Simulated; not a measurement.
# O9P3KNi, PBE: a self-consistent calculation at fixed positions

Program: an electronic-structure code (development build), plane waves with its own PAW datasets. The cell is strained, with displaced atoms. It was generated, and needn't be a real material.

## Input

Lengths are in Å, energies in eV and positions fractional. Keys for the starting density, mixing and convergence are left out.

```yaml
crystal:
  lattice:
    - [5.110672, 2.897244, 2.42424]
    - [-5.007711, 2.807474, 2.31324]
    - [-0.026263, -5.710038, 2.375408]
  atoms:
    - { symbol: O, position: [0.628865, 0.900034, 0.927465] }
    - { symbol: O, position: [0.922375, 0.630313, 0.882154] }
    - { symbol: O, position: [0.88241, 0.925851, 0.63675] }
    - { symbol: P, position: [0.450585, 0.999608, 0.863715] }
    - { symbol: P, position: [0.903222, 0.471475, 0.048555] }
    - { symbol: P, position: [0.026428, 0.899718, 0.472814] }
    - { symbol: O, position: [0.298683, 0.898913, 0.629866] }
    - { symbol: O, position: [0.62892, 0.298401, 0.852783] }
    - { symbol: O, position: [0.856254, 0.642285, 0.252325] }
    - { symbol: K, position: [0.483346, 0.463666, 0.495434] }
    - { symbol: O, position: [0.33971, 0.109365, 0.052126] }
    - { symbol: O, position: [0.071916, 0.386975, 0.103918] }
    - { symbol: O, position: [0.082786, 0.060791, 0.344696] }
    - { symbol: Ni, position: [0.977104, 0.009107, 0.981653] }
kpoints:
  mp_grid: { grid: [3, 4, 4], shift: [0.5, 0.5, 0.0] }
magnetization:
  spin_polarized: false
scf:
  occupations: { method: fermi_dirac }
  lower_state_search: "off"
hamiltonian:
  pseudopotentials: { kind: paw }
  xc: pbe
basis:
  ecutwfc: 420
```

## Result

- Free energy: -14750.7862 eV per cell, -1053.6276 eV per atom (its zero depends on the PAW datasets)
- Energy extrapolated to zero smearing: -14750.6545 eV per cell
- Valence electrons: 96
- k-points at the start of the run: 24
- Spin: not polarised

Electrons near each atom are the smooth valence density's integral over a sphere (radii in Å: O 0.95, P 1.39, K 1.40, Ni 1.38). The spheres may overlap, only waves up to 11 Å⁻¹ are summed, and the values aren't ionic charges.

| Atom | Electrons |
|---|---|
| O 1 | 5.95 |
| O 2 | 5.79 |
| O 3 | 5.85 |
| P 4 | 9.88 |
| P 5 | 10.09 |
| P 6 | 9.02 |
| O 7 | 6.22 |
| O 8 | 5.83 |
| O 9 | 6.05 |
| K 10 | 7.84 |
| O 11 | 5.76 |
| O 12 | 6.11 |
| O 13 | 5.96 |
| Ni 14 | 17.75 |

Long-wave Fourier components of the smooth valence density, as the integral over the cell of the density times exp(-iG·r), in electrons:

| h k l | d, Å | Re | Im |
|---|---|---|---|
| 1 0 0 | 5.575 | 21.7 | 5.59 |
| 0 0 1 | 5.475 | 22.7 | 6.25 |
| 0 1 0 | 5.439 | 22.1 | 1.64 |
| 1 -1 0 | 5.058 | 20.2 | -15.1 |
| 1 0 -1 | 5.010 | 20.7 | 18.9 |
| 0 1 -1 | 4.933 | 15.9 | -17.6 |
| 1 -1 1 | 3.725 | -2.69 | -3.89 |
| 1 -1 -1 | 3.705 | -4.89 | 8.96 |
| 1 1 -1 | 3.665 | -5.57 | -7.92 |
| 1 0 1 | 3.311 | 7.86 | -0.99 |
| 1 1 0 | 3.282 | 5.01 | -0.06 |
| 0 1 1 | 3.275 | 6.08 | 1.84 |
| 2 -1 0 | 3.033 | 16.2 | 6.07 |
| 2 0 -1 | 3.006 | 13.4 | 0.55 |

This state isn't known to be the ground state. Spin polarisation was switched off, and a magnetic state may lie much lower.
